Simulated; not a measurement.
# O4K2Os2, PBE with spin-orbit coupling: a self-consistent calculation at fixed positions

Program: an electronic-structure code (development build), plane waves with its own PAW datasets. The cell is a known structure type with other elements put in, at an estimated volume. It was generated, and needn't be a real material.

## Input

Lengths are in Å, energies in eV and positions fractional. Keys for the starting density, mixing and convergence are left out.

```yaml
crystal:
  lattice:
    - [3.869399, 0.0, 0.0]
    - [0.0, 3.869399, 0.0]
    - [0.0, 0.0, 8.029181]
  atoms:
    - { symbol: O, position: [0.75, 0.25, 0.0] }
    - { symbol: O, position: [0.25, 0.75, 0.0] }
    - { symbol: K, position: [0.25, 0.25, 0.6598] }
    - { symbol: K, position: [0.75, 0.75, 0.3402] }
    - { symbol: Os, position: [0.25, 0.25, 0.0768], spin: 2, spin_axis: [0.0, 0.0, 1.0] }
    - { symbol: Os, position: [0.75, 0.75, 0.9232], spin: 2, spin_axis: [0.0, 0.0, 1.0] }
    - { symbol: O, position: [0.25, 0.25, 0.3188] }
    - { symbol: O, position: [0.75, 0.75, 0.6812] }
kpoints:
  mp_grid: { grid: [5, 5, 3], shift: [0.0, 0.0, 0.5] }
magnetization:
  noncollinear: true
  spin_orbit: true
scf:
  occupations: { method: methfessel_paxton, width: 0.2705 }
hamiltonian:
  pseudopotentials: { kind: paw_fr }
  xc: pbe
basis:
  ecutwfc: 420
```

## Result

- Free energy: -28165.8204 eV per cell, -3520.7275 eV per atom (its zero depends on the PAW datasets)
- Energy extrapolated to zero smearing: -28165.8221 eV per cell
- Valence electrons: 74
- k-points at the start of the run: 12
- Spin: spinor wavefunctions, with every site's spin moment under 0.01 μB

Electrons near each atom are the smooth valence density's integral over a sphere (radii in Å: O 0.95, K 1.40, Os 1.40). The spheres may overlap, only waves up to 11 Å⁻¹ are summed, and the values aren't ionic charges.

| Atom | Electrons |
|---|---|
| O 1 | 5.84 |
| O 2 | 5.84 |
| K 3 | 7.91 |
| K 4 | 7.91 |
| Os 5 | 15.33 |
| Os 6 | 15.33 |
| O 7 | 5.61 |
| O 8 | 5.61 |

Long-wave Fourier components of the smooth valence density, as its integral over the cell times exp(-iG·r), in electrons:

| h k l | d, Å | Re | Im |
|---|---|---|---|
| 0 0 1 | 8.029 | 23.7 | 0.00 |
| 0 0 2 | 4.015 | 10.9 | 0.00 |
| 0 1 1 | 3.486 | -8.89 | 0.00 |
| 0 1 -1 | 3.486 | 8.89 | 0.00 |
| 1 0 1 | 3.486 | -8.89 | 0.00 |
| 1 0 -1 | 3.486 | 8.89 | 0.00 |
| 0 1 2 | 2.786 | -15.8 | 0.00 |
| 0 1 -2 | 2.786 | 15.8 | 0.00 |
| 1 0 2 | 2.786 | -15.8 | 0.00 |
| 1 0 -2 | 2.786 | 15.8 | 0.00 |
| 1 1 0 | 2.736 | -25.8 | 0.00 |
| 1 -1 0 | 2.736 | 25.8 | 0.00 |
| 0 0 3 | 2.676 | 27.3 | 0.00 |
| 1 1 1 | 2.590 | 2.34 | 0.00 |

This state isn't known to be the ground state.
